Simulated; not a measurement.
# AuCs2Cl4O2, r2SCANh: a self-consistent calculation at fixed positions

Program: an electronic-structure code (development build), plane waves with its own PAW datasets. The cell is a known structure type with other elements put in, at an estimated volume. It was generated, and needn't be a real material.

## Input

Lengths are in Å, energies in eV and positions fractional. Keys for the starting density, mixing and convergence are left out.

```yaml
crystal:
  lattice:
    - [5.789073, 3.752472, 0.0]
    - [5.789073, -3.752472, 0.0]
    - [1.026487, 0.0, -5.57205]
  atoms:
    - { symbol: Au, position: [0.5, 0.5, 0.0] }
    - { symbol: Cs, position: [0.16487, 0.16487, 0.67933] }
    - { symbol: Cs, position: [0.83513, 0.83513, 0.32067] }
    - { symbol: Cl, position: [0.65114, 0.14504, 0.79296] }
    - { symbol: Cl, position: [0.85496, 0.34886, 0.20704] }
    - { symbol: Cl, position: [0.34886, 0.85496, 0.20704] }
    - { symbol: Cl, position: [0.14504, 0.65114, 0.79296] }
    - { symbol: O, position: [0.38094, 0.38094, 0.2379] }
    - { symbol: O, position: [0.61906, 0.61906, 0.7621] }
kpoints:
  mp_grid: { grid: [2, 2, 2], shift: [0, 0, 0] }
magnetization:
  spin_polarized: false
scf:
  occupations: { method: fermi_dirac, width: 0.0936 }
hamiltonian:
  pseudopotentials: { kind: paw }
  xc: r2scanh
basis:
  ecutwfc: 500
```

## Result

The hybrid ran on the mesh above. Its free energy and density were then corrected to a 3×3×3 mesh, by adding the change that an r2SCAN run showed between the two meshes.

- Free energy: -30004.9543 eV per cell, -3333.8838 eV per atom (its zero depends on the PAW datasets)
- Valence electrons: 77
- k-points at the start of the run: 6
- Spin: not polarised

Electrons near each atom are the smooth valence density's integral over a sphere (radii in Å: Au 1.40, Cs 1.40, Cl 1.28, O 0.95). The spheres may overlap, only waves up to 11 Å⁻¹ are summed, and the values aren't ionic charges.

| Atom | Electrons |
|---|---|
| Au 1 | 18.67 |
| Cs 2 | 6.69 |
| Cs 3 | 6.69 |
| Cl 4 | 6.15 |
| Cl 5 | 6.15 |
| Cl 6 | 6.15 |
| Cl 7 | 6.15 |
| O 8 | 5.61 |
| O 9 | 5.61 |

Long-wave Fourier components of the smooth valence density, as its integral over the cell times exp(-iG·r), in electrons:

| h k l | d, Å | Re | Im |
|---|---|---|---|
| 0 1 0 | 6.266 | -17.5 | 0.00 |
| 1 0 0 | 6.266 | -17.5 | 0.00 |
| 1 1 0 | 5.693 | 17.5 | 0.00 |
| 0 0 1 | 5.572 | 17.6 | 0.00 |
| 1 1 1 | 4.401 | 17.9 | 0.00 |
| 0 1 1 | 4.387 | -16.5 | 0.00 |
| 1 0 1 | 4.387 | -16.5 | 0.00 |
| 0 1 -1 | 3.972 | -16.5 | 0.00 |
| 1 0 -1 | 3.972 | -16.5 | 0.00 |
| 1 -1 0 | 3.752 | 13.6 | 0.00 |
| 1 1 -1 | 3.664 | 16.3 | 0.00 |
| 1 2 0 | 3.387 | -14.1 | 0.00 |
| 2 1 0 | 3.387 | -14.1 | 0.00 |
| 0 2 0 | 3.133 | 5.07 | 0.00 |

This state isn't known to be the ground state.
